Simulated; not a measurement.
# Cu2VZr, HSE06: a self-consistent calculation at fixed positions

Program: an electronic-structure code (development build), plane waves with its own PAW datasets. The cell is a known structure type with other elements put in, then strained and with its atoms displaced. It was generated, and needn't be a real material.

## Input

Lengths are in Å, energies in eV and positions fractional. Keys for the starting density, mixing and convergence are left out.

```yaml
crystal:
  lattice:
    - [-0.010915, 3.033669, 3.182564]
    - [2.96493, -0.009783, 3.181432]
    - [2.933882, 3.001489, 0.021265]
  atoms:
    - { symbol: Cu, position: [0.293741, 0.258179, 0.186279], spin: 1.0 }
    - { symbol: Cu, position: [0.698047, 0.774591, 0.784001], spin: 1.0 }
    - { symbol: V, position: [0.032068, 0.988746, 0.976706], spin: 2.0 }
    - { symbol: Zr, position: [0.513434, 0.598283, 0.485486] }
kpoints:
  mp_grid: { grid: [3, 3, 3], shift: [0, 0, 0] }
magnetization:
  spin_polarized: true
scf:
  occupations: { method: fermi_dirac }
hamiltonian:
  pseudopotentials: { kind: paw }
  xc: hse06
basis:
  ecutwfc: 420
```

## Result

The hybrid ran on the mesh above. Its free energy and density were then corrected to a 5×5×5 mesh, by adding the change that a PBE run showed between the two meshes.

- Free energy: -20343.8492 eV per cell, -5085.9623 eV per atom (its zero depends on the PAW datasets)
- Valence electrons: 63
- k-points at the start of the run: 14
- Spin: collinear
- Total spin moment of the cell: about 2.7 μB

Electrons near each atom are the smooth valence density's integral over a sphere (radii in Å: Cu 1.40, V 1.40, Zr 1.40). The spheres may overlap, only waves up to 11 Å⁻¹ are summed, and the values aren't ionic charges. The spin moments are the program's own, from other spheres that don't overlap.

| Atom | Electrons | Spin moment, μB |
|---|---|---|
| Cu 1 | 19.15 | 0.04 |
| Cu 2 | 19.21 | 0.05 |
| V 3 | 12.29 | 1.96 |
| Zr 4 | 10.38 | 0.00 |

Long-wave Fourier components of the smooth valence density, as its integral over the cell times exp(-iG·r), in electrons:

| h k l | d, Å | Re | Im |
|---|---|---|---|
| 1 0 0 | 3.534 | -7.18 | -1.53 |
| 0 1 0 | 3.533 | 5.16 | 4.61 |
| 1 1 1 | 3.515 | 1.75 | 4.18 |
| 0 0 1 | 3.484 | 11.6 | 1.60 |
| 1 1 0 | 3.171 | -15.6 | -2.99 |
| 1 0 1 | 3.022 | -14.8 | -3.93 |
| 0 1 1 | 2.955 | -14.1 | -0.87 |
| 2 1 1 | 2.196 | 32.7 | -2.55 |
| 0 1 -1 | 2.180 | 32.1 | -7.39 |
| 1 2 1 | 2.169 | 31.4 | -4.94 |
| 1 0 -1 | 2.155 | 29.0 | -4.05 |
| 1 -1 0 | 2.128 | 31.1 | 3.02 |
| 1 1 2 | 2.098 | 30.8 | 1.73 |
| 2 2 1 | 1.895 | 0.43 | 2.36 |

This state isn't known to be the ground state.
